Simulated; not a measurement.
# Si2Ag2Gd, r2SCAN: a self-consistent calculation at fixed positions

Program: an electronic-structure code (development build), plane waves with its own PAW datasets. The cell is a crystal's, with a point defect. It was generated, and needn't be a real material.

## Input

Lengths are in Å, energies in eV and positions fractional. Keys for the starting density, mixing and convergence are left out.

```yaml
crystal:
  lattice:
    - [-0.053663, 4.044194, -0.020894]
    - [4.118455, -0.053663, 0.043404]
    - [1.976407, 2.022217, -5.284784]
  atoms:
    - { symbol: Si, position: [0.38698, 0.367557, 0.242135] }
    - { symbol: Si, position: [0.622433, 0.649922, 0.750673] }
    - { symbol: Ag, position: [0.747542, 0.246881, 0.504942] }
    - { symbol: Gd, position: [0.256776, 0.748138, 0.50965] }
    - { symbol: Ag, position: [0.99561, 0.001931, 0.989287] }
kpoints:
  mp_grid: { grid: [5, 5, 4], shift: [0.5, 0.0, 0.0] }
magnetization:
  spin_polarized: true
scf:
  occupations: { method: fermi_dirac }
hamiltonian:
  pseudopotentials: { kind: paw }
  xc: r2scan
basis:
  ecutwfc: 500
```

## Result

- Free energy: -25828.2216 eV per cell, -5165.6443 eV per atom (its zero depends on the PAW datasets)
- Energy extrapolated to zero smearing: -25828.1900 eV per cell
- Valence electrons: 64
- k-points at the start of the run: 51
- Spin: collinear
- Total spin moment of the cell: about 7.8 μB

Electrons near each atom are the smooth valence density's integral over a sphere (radii in Å: Si 1.40, Ag 1.40, Gd 1.40). The spheres may overlap, only waves up to 11 Å⁻¹ are summed, and the values aren't ionic charges. The spin moments are the program's own, from other spheres that don't overlap.

| Atom | Electrons | Spin moment, μB |
|---|---|---|
| Si 1 | 3.63 | 0.07 |
| Si 2 | 3.83 | 0.10 |
| Ag 3 | 18.61 | 0.01 |
| Gd 4 | 16.47 | 7.01 |
| Ag 5 | 17.93 | 0.03 |

Long-wave Fourier components of the smooth valence density, as its integral over the cell times exp(-iG·r), in electrons:

| h k l | d, Å | Re | Im |
|---|---|---|---|
| 0 0 1 | 5.295 | -14.6 | 2.51 |
| 0 1 0 | 3.864 | 12.5 | -2.04 |
| 0 1 1 | 3.810 | 11.2 | 2.93 |
| 1 0 1 | 3.789 | 13.0 | -0.70 |
| 1 0 0 | 3.765 | 11.1 | 2.52 |
| 1 -1 0 | 2.923 | -8.17 | 1.14 |
| 1 1 1 | 2.848 | -8.07 | 1.78 |
| 0 1 -1 | 2.708 | 13.0 | 1.13 |
| 1 0 2 | 2.672 | 11.5 | 4.17 |
| 0 1 2 | 2.652 | 12.9 | -0.79 |
| 0 0 2 | 2.647 | 30.6 | -0.35 |
| 1 0 -1 | 2.646 | 12.8 | -2.63 |
| 1 -1 1 | 2.583 | 30.9 | -0.23 |
| 1 -1 -1 | 2.535 | 30.9 | 0.02 |

This state isn't known to be the ground state.
